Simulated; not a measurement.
# Se4In2Ag2, r2SCAN: a self-consistent calculation at fixed positions

Program: an electronic-structure code (development build), plane waves with its own PAW datasets. The cell is a known structure type with other elements put in, at an estimated volume. It was generated, and needn't be a real material.

## Input

Lengths are in Å, energies in eV and positions fractional. Keys for the starting density, mixing and convergence are left out.

```yaml
crystal:
  lattice:
    - [0.0, 6.153505, 0.0]
    - [6.153505, 0.0, 0.0]
    - [3.076752, 3.076752, -6.032471]
  atoms:
    - { symbol: Se, position: [0.375, 0.375, 0.75] }
    - { symbol: Se, position: [0.625, 0.125, 0.25] }
    - { symbol: Se, position: [0.875, 0.875, 0.75] }
    - { symbol: Se, position: [0.125, 0.625, 0.25] }
    - { symbol: In, position: [0.5, 0.5, 0.0] }
    - { symbol: In, position: [0.25, 0.75, 0.5] }
    - { symbol: Ag, position: [0.0, 0.0, 0.0] }
    - { symbol: Ag, position: [0.75, 0.25, 0.5] }
kpoints:
  mp_grid: { grid: [4, 4, 3], shift: [0.0, 0.0, 0.0] }
magnetization:
  spin_polarized: false
scf:
  occupations: { method: fermi_dirac, width: 0.0139 }
  lower_state_search: "off"
hamiltonian:
  pseudopotentials: { kind: paw }
  xc: r2scan
basis:
  ecutwfc: 500
```

## Result

- Free energy: -48348.2712 eV per cell, -6043.5339 eV per atom (its zero depends on the PAW datasets)
- Energy extrapolated to zero smearing: -48348.2712 eV per cell
- Valence electrons: 128
- k-points at the start of the run: 17
- Spin: not polarised

Electrons near each atom are the smooth valence density's integral over a sphere (radii in Å: Se 1.40, In 1.40, Ag 1.40). The spheres may overlap, only waves up to 11 Å⁻¹ are summed, and the values aren't ionic charges.

| Atom | Electrons |
|---|---|
| Se 1 | 15.07 |
| Se 2 | 15.07 |
| Se 3 | 15.07 |
| Se 4 | 15.07 |
| In 5 | 11.40 |
| In 6 | 11.40 |
| Ag 7 | 18.06 |
| Ag 8 | 18.06 |

Long-wave Fourier components of the smooth valence density, as its integral over the cell times exp(-iG·r), in electrons:

| h k l | d, Å | Re | Im |
|---|---|---|---|
| 0 1 0 | 5.482 | 6.01 | -6.01 |
| 1 0 0 | 5.482 | 6.01 | 6.01 |
| 0 1 1 | 5.482 | 6.01 | 6.01 |
| 1 0 1 | 5.482 | 6.01 | -6.01 |
| 1 1 0 | 3.529 | 45.0 | 48.0 |
| 1 1 2 | 3.529 | 45.0 | -48.0 |
| 1 -1 1 | 3.529 | 45.0 | 48.0 |
| 1 -1 -1 | 3.529 | 45.0 | -48.0 |
| 0 1 2 | 3.366 | 5.51 | -5.51 |
| 0 1 -1 | 3.366 | 5.51 | 5.51 |
| 1 0 2 | 3.366 | 5.51 | 5.51 |
| 1 0 -1 | 3.366 | 5.51 | -5.51 |
| 0 2 1 | 3.077 | -3.10 | 0.00 |
| 2 0 1 | 3.077 | -3.10 | 0.00 |

This state isn't known to be the ground state.
